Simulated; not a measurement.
# Tb2Ge4, r2SCAN +U: a self-consistent calculation at fixed positions

Program: an electronic-structure code (development build), plane waves with its own PAW datasets. The cell is a known structure type with other elements put in, at an estimated volume. It was generated, and needn't be a real material.

## Input

Lengths are in Å, energies in eV and positions fractional. Keys for the starting density, mixing and convergence are left out.

```yaml
crystal:
  lattice:
    - [4.058269, 0.0, 0.0]
    - [2.029134, -7.979976, 0.0]
    - [0.0, 0.0, -3.919575]
  atoms:
    - { symbol: Tb, position: [0.10358, 0.79284, 0.75] }
    - { symbol: Tb, position: [0.89642, 0.20716, 0.25] }
    - { symbol: Ge, position: [0.7473, 0.5054, 0.75] }
    - { symbol: Ge, position: [0.2527, 0.4946, 0.25] }
    - { symbol: Ge, position: [0.44727, 0.10546, 0.75] }
    - { symbol: Ge, position: [0.55273, 0.89454, 0.25] }
kpoints:
  mp_grid: { grid: [5, 3, 5], shift: [0.0, 0.5, 0.0] }
magnetization:
  spin_polarized: false
scf:
  occupations: { method: cold, width: 0.1195 }
hamiltonian:
  pseudopotentials: { kind: paw }
  xc: r2scan
  hubbard:
    projectors: all-electron-ortho-atomic
    sites: [{ species: Tb, l: f, u_eff: 4.86 }]
basis:
  ecutwfc: 500
```

## Result

- Free energy: -37116.6087 eV per cell, -6186.1015 eV per atom (its zero depends on the PAW datasets)
- Energy extrapolated to zero smearing: -37116.6081 eV per cell
- Valence electrons: 94
- k-points at the start of the run: 24
- Spin: not polarised

Electrons near each atom are the smooth valence density's integral over a sphere (radii in Å: Tb 1.40, Ge 1.40). The spheres may overlap, only waves up to 11 Å⁻¹ are summed, and the values aren't ionic charges.

| Atom | Electrons |
|---|---|
| Tb 1 | 16.73 |
| Tb 2 | 16.73 |
| Ge 3 | 12.83 |
| Ge 4 | 12.83 |
| Ge 5 | 13.11 |
| Ge 6 | 13.11 |

Eigenvalues of the Hubbard occupation matrices (for one spin):

- Tb 1 4f: 0.01 0.01 0.01 1.00 1.00 1.00 1.00
- Tb 2 4f: 0.01 0.01 0.01 1.00 1.00 1.00 1.00

Long-wave Fourier components of the smooth valence density, as the integral over the cell of the density times exp(-iG·r), in electrons:

| h k l | d, Å | Re | Im |
|---|---|---|---|
| 0 1 0 | 7.980 | 3.69 | 0.00 |
| 0 2 0 | 3.990 | 3.73 | 0.00 |
| 1 0 0 | 3.933 | 0.55 | 0.00 |
| 1 1 0 | 3.933 | 0.54 | 0.00 |
| 0 1 1 | 3.518 | -12.4 | 0.00 |
| 0 1 -1 | 3.518 | 12.4 | 0.00 |
| 1 2 0 | 3.227 | -18.9 | 0.00 |
| 1 -1 0 | 3.227 | -18.9 | 0.00 |
| 0 2 1 | 2.796 | 8.26 | 0.00 |
| 0 2 -1 | 2.796 | -8.26 | 0.00 |
| 1 0 1 | 2.776 | 0.54 | 0.00 |
| 1 0 -1 | 2.776 | -0.54 | 0.00 |
| 1 1 1 | 2.776 | -0.52 | 0.00 |
| 1 1 -1 | 2.776 | 0.52 | 0.00 |

This state isn't known to be the ground state. Spin polarisation was switched off, and a magnetic state may lie much lower.
